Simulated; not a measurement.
# GaRh3Cd2, PBEsol: a self-consistent calculation at fixed positions

Program: an electronic-structure code (development build), plane waves with its own PAW datasets. The cell is a stack of two films. It was generated, and needn't be a real material.

## Input

Lengths are in Å, energies in eV and positions fractional. Keys for the starting density, mixing and convergence are left out.

```yaml
crystal:
  lattice:
    - [3.007566, -0.028121, 0.024842]
    - [0.028121, -2.993397, 0.017808]
    - [0.090568, -0.064925, 10.979717]
  atoms:
    - { symbol: Ga, position: [0.29267, 0.780428, 0.073086] }
    - { symbol: Rh, position: [0.811425, 0.25792, 0.202725] }
    - { symbol: Cd, position: [0.2949, 0.461369, 0.383421] }
    - { symbol: Cd, position: [0.275956, 0.45161, 0.706999] }
    - { symbol: Rh, position: [0.835344, 0.968846, 0.550638] }
    - { symbol: Rh, position: [0.777509, 0.928799, 0.865663] }
kpoints:
  mp_grid: { grid: [6, 6, 2], shift: [0.5, 0.0, 0.0] }
magnetization:
  spin_polarized: false
scf:
  occupations: { method: fermi_dirac, width: 0.0389 }
  lower_state_search: "off"
hamiltonian:
  pseudopotentials: { kind: paw }
  xc: pbesol
basis:
  ecutwfc: 420
```

## Result

- Free energy: -39127.6294 eV per cell, -6521.2716 eV per atom (its zero depends on the PAW datasets)
- Energy extrapolated to zero smearing: -39127.6159 eV per cell
- Valence electrons: 104
- k-points at the start of the run: 36
- Spin: not polarised

Electrons near each atom are the smooth valence density's integral over a sphere (radii in Å: Ga 1.40, Rh 1.40, Cd 1.40). The spheres may overlap, only waves up to 11 Å⁻¹ are summed, and the values aren't ionic charges.

| Atom | Electrons |
|---|---|
| Ga 1 | 12.17 |
| Rh 2 | 16.42 |
| Cd 3 | 19.00 |
| Cd 4 | 19.08 |
| Rh 5 | 16.24 |
| Rh 6 | 16.08 |

Long-wave Fourier components of the smooth valence density, as its integral over the cell times exp(-iG·r), in electrons:

| h k l | d, Å | Re | Im |
|---|---|---|---|
| 0 0 1 | 10.978 | -8.14 | 1.84 |
| 0 0 2 | 5.489 | -8.30 | -3.04 |
| 0 0 3 | 3.659 | -5.21 | -7.48 |
| 1 0 0 | 3.007 | 3.06 | -5.24 |
| 0 1 0 | 2.993 | -4.57 | -2.36 |
| 1 0 1 | 2.912 | -2.54 | 6.99 |
| 0 1 1 | 2.896 | 2.31 | 15.6 |
| 1 0 -1 | 2.888 | -0.56 | 5.58 |
| 0 1 -1 | 2.879 | 19.0 | 2.87 |
| 0 0 4 | 2.744 | -11.7 | 2.93 |
| 1 0 2 | 2.655 | 0.30 | -1.51 |
| 0 1 2 | 2.641 | 15.9 | 12.8 |
| 1 0 -2 | 2.619 | 1.21 | 6.20 |
| 0 1 -2 | 2.615 | 17.1 | 20.4 |

This state isn't known to be the ground state.
